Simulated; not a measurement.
# Mg2Tm2, PBE: a self-consistent calculation at fixed positions

Program: an electronic-structure code (development build), plane waves with its own PAW datasets. The cell is disordered. It was generated, and needn't be a real material.

## Input

Lengths are in Å, energies in eV and positions fractional. Keys for the starting density, mixing and convergence are left out.

```yaml
crystal:
  lattice:
    - [5.769258, 0.272838, -0.105996]
    - [-0.054981, 4.796076, -0.608247]
    - [-0.720236, -0.839227, 4.396227]
  atoms:
    - { symbol: Mg, position: [0.54257, 0.386339, 0.414385] }
    - { symbol: Mg, position: [0.295607, 0.676681, 0.013494] }
    - { symbol: Tm, position: [0.668953, 0.987301, 0.8234] }
    - { symbol: Tm, position: [0.077619, 0.156221, 0.480909] }
kpoints:
  mp_grid: { grid: [3, 4, 4], shift: [0.5, 0.0, 0.5] }
magnetization:
  spin_polarized: false
scf:
  occupations: { method: fermi_dirac }
  lower_state_search: "off"
hamiltonian:
  pseudopotentials: { kind: paw }
  xc: pbe
basis:
  ecutwfc: 420
```

## Result

- Free energy: -29668.9823 eV per cell, -7417.2456 eV per atom (its zero depends on the PAW datasets)
- Energy extrapolated to zero smearing: -29668.5982 eV per cell
- Valence electrons: 66
- k-points at the start of the run: 24
- Spin: not polarised

Electrons near each atom are the smooth valence density's integral over a sphere (radii in Å: Mg 1.40, Tm 1.40). The spheres may overlap, only waves up to 11 Å⁻¹ are summed, and the values aren't ionic charges.

| Atom | Electrons |
|---|---|
| Mg 1 | 9.06 |
| Mg 2 | 8.94 |
| Tm 3 | 20.90 |
| Tm 4 | 20.87 |

Long-wave Fourier components of the smooth valence density, as its integral over the cell times exp(-iG·r), in electrons:

| h k l | d, Å | Re | Im |
|---|---|---|---|
| 1 0 0 | 5.676 | -3.06 | 2.04 |
| 0 1 0 | 4.605 | 19.5 | -12.3 |
| 0 0 1 | 4.246 | -9.01 | 9.47 |
| 1 0 -1 | 3.744 | -0.68 | 11.3 |
| 0 1 -1 | 3.735 | 4.71 | 8.67 |
| 1 -1 0 | 3.611 | 6.60 | 22.7 |
| 1 1 0 | 3.542 | 6.51 | 1.79 |
| 1 1 -1 | 3.350 | 8.36 | 33.6 |
| 1 0 1 | 3.137 | -26.8 | 0.21 |
| 1 -1 1 | 2.931 | -39.2 | -0.34 |
| 2 0 0 | 2.838 | 0.64 | -25.4 |
| 0 1 1 | 2.737 | -4.55 | 37.9 |
| 1 -1 -1 | 2.600 | -9.82 | 16.5 |
| 2 0 -1 | 2.588 | -29.9 | 23.0 |

This state isn't known to be the ground state.
